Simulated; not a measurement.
# Ag6Y3In3, PBEsol: a self-consistent calculation at fixed positions

Program: an electronic-structure code (development build), plane waves with its own PAW datasets. The cell is a slab in vacuum. It was generated, and needn't be a real material.

## Input

Lengths are in Å, energies in eV and positions fractional. Keys for the starting density, mixing and convergence are left out.

```yaml
crystal:
  lattice:
    - [4.990996, 0.0, 0.0]
    - [2.487213, 4.310665, 0.0]
    - [0.0, 0.0, 28.25548719]
  atoms:
    - { symbol: Ag, position: [0.452638, 0.475141, 0.37572398] }
    - { symbol: Ag, position: [0.764012, 0.807534, 0.51767724] }
    - { symbol: Ag, position: [0.138288, 0.106334, 0.66134291] }
    - { symbol: Ag, position: [0.79882, 0.780311, 0.30082653] }
    - { symbol: Ag, position: [0.135403, 0.117708, 0.44642169] }
    - { symbol: Ag, position: [0.450912, 0.465084, 0.58899938] }
    - { symbol: "Y", position: [0.795159, 0.785178, 0.41098851] }
    - { symbol: "Y", position: [0.105985, 0.13343, 0.55228189] }
    - { symbol: "Y", position: [0.454193, 0.445563, 0.69917348] }
    - { symbol: In, position: [0.128878, 0.122726, 0.34020951] }
    - { symbol: In, position: [0.446871, 0.470141, 0.48405853] }
    - { symbol: In, position: [0.785631, 0.785449, 0.62669935] }
kpoints:
  mp_grid: { grid: [4, 4, 1], shift: [0.5, 0.5, 0.0] }
magnetization:
  spin_polarized: false
scf:
  occupations: { method: fermi_dirac }
  lower_state_search: "off"
hamiltonian:
  pseudopotentials: { kind: paw }
  xc: pbesol
efield:
  axis: 3
  dipole_correction: true
basis:
  ecutwfc: 420
```

## Result

- Free energy: -73095.7926 eV per cell, -6091.3161 eV per atom (its zero depends on the PAW datasets)
- Energy extrapolated to zero smearing: -73095.6725 eV per cell
- Valence electrons: 186
- k-points at the start of the run: 8
- Spin: not polarised

Electrons near each atom are the smooth valence density's integral over a sphere (radii in Å: Ag 1.40, Y 1.40, In 1.40). The spheres may overlap, only waves up to 11 Å⁻¹ are summed, and the values aren't ionic charges.

| Atom | Electrons |
|---|---|
| Ag 1 | 18.04 |
| Ag 2 | 18.10 |
| Ag 3 | 18.07 |
| Ag 4 | 17.89 |
| Ag 5 | 18.10 |
| Ag 6 | 18.08 |
| Y 7 | 8.84 |
| Y 8 | 8.84 |
| Y 9 | 8.71 |
| In 10 | 11.37 |
| In 11 | 11.45 |
| In 12 | 11.42 |

Long-wave Fourier components of the smooth valence density, as the integral over the cell of the density times exp(-iG·r), in electrons:

| h k l | d, Å | Re | Im |
|---|---|---|---|
| 0 0 1 | 28.256 | -134 | -4.23 |
| 0 0 2 | 14.128 | 29.1 | 1.81 |
| 0 0 3 | 9.418 | 33.8 | 3.73 |
| 0 0 4 | 7.064 | -23.4 | -3.39 |
| 0 0 5 | 5.651 | -12.7 | -3.54 |
| 0 0 6 | 4.709 | 21.8 | 7.34 |
| 1 0 0 | 4.323 | -2.65 | -2.84 |
| 1 1 0 | 4.316 | -0.58 | -2.55 |
| 0 1 0 | 4.311 | 0.95 | 4.01 |
| 1 0 1 | 4.273 | 16.0 | -1.58 |
| 1 0 -1 | 4.273 | -7.34 | 9.04 |
| 1 1 1 | 4.266 | 2.28 | 13.3 |
| 1 1 -1 | 4.266 | -6.64 | -8.61 |
| 0 1 1 | 4.261 | 13.1 | -2.76 |

This state isn't known to be the ground state.
